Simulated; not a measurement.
# F6SnCd, revPBE: a self-consistent calculation at fixed positions

Program: an electronic-structure code (development build), plane waves with its own PAW datasets. The cell is a crystal's, with a point defect. It was generated, and needn't be a real material.

## Input

Lengths are in Å, energies in eV and positions fractional. Keys for the starting density, mixing and convergence are left out.

```yaml
crystal:
  lattice:
    - [5.319539, 0.153004, 0.159905]
    - [-2.527264, 4.607901, -0.051412]
    - [0.05529, -3.093331, 4.664216]
  atoms:
    - { symbol: F, position: [0.406408, 0.236508, 0.254677] }
    - { symbol: F, position: [0.999265, 0.410103, 0.238858] }
    - { symbol: F, position: [0.815191, 0.841395, 0.248415] }
    - { symbol: F, position: [0.579386, 0.779204, 0.757989] }
    - { symbol: F, position: [0.987332, 0.564256, 0.757156] }
    - { symbol: Sn, position: [0.188, 0.182431, 0.740705] }
    - { symbol: Cd, position: [0.487508, 0.992108, 0.490943] }
    - { symbol: F, position: [0.007007, 0.015331, 0.013095] }
kpoints:
  mp_grid: { grid: [4, 5, 4], shift: [0.5, 0.0, 0.5] }
magnetization:
  spin_polarized: false
scf:
  occupations: { method: fermi_dirac, width: 0.068 }
  lower_state_search: "off"
hamiltonian:
  pseudopotentials: { kind: paw }
  xc: revpbe
basis:
  ecutwfc: 420
```

## Result

- Free energy: -19139.1647 eV per cell, -2392.3956 eV per atom (its zero depends on the PAW datasets)
- Energy extrapolated to zero smearing: -19139.0850 eV per cell
- Valence electrons: 76
- k-points at the start of the run: 40
- Spin: not polarised

Electrons near each atom are the smooth valence density's integral over a sphere (radii in Å: F 0.96, Sn 1.40, Cd 1.40). The spheres may overlap, only waves up to 11 Å⁻¹ are summed, and the values aren't ionic charges.

| Atom | Electrons |
|---|---|
| F 1 | 6.54 |
| F 2 | 6.51 |
| F 3 | 6.60 |
| F 4 | 6.56 |
| F 5 | 6.55 |
| Sn 6 | 11.98 |
| Cd 7 | 18.60 |
| F 8 | 6.51 |

Long-wave Fourier components of the smooth valence density, as its integral over the cell times exp(-iG·r), in electrons:

| h k l | d, Å | Re | Im |
|---|---|---|---|
| 0 0 1 | 4.677 | -10.0 | 2.71 |
| 1 0 0 | 4.565 | -1.94 | -5.29 |
| 0 1 -1 | 4.425 | -7.08 | 0.10 |
| 1 -1 0 | 4.235 | 0.49 | 1.19 |
| 0 1 0 | 3.910 | 19.5 | -4.38 |
| 1 -1 1 | 3.875 | 16.3 | 3.90 |
| 1 0 -1 | 3.820 | 13.8 | 0.73 |
| 1 0 1 | 2.900 | 24.9 | 2.45 |
| 0 1 -2 | 2.793 | 21.2 | 2.86 |
| 1 1 -1 | 2.758 | 3.89 | 3.49 |
| 1 -1 -1 | 2.708 | 19.6 | -0.29 |
| 2 -1 0 | 2.653 | 3.99 | -1.56 |
| 1 -2 1 | 2.625 | 1.49 | 1.56 |
| 1 -1 2 | 2.433 | -13.5 | -3.61 |

This state isn't known to be the ground state.
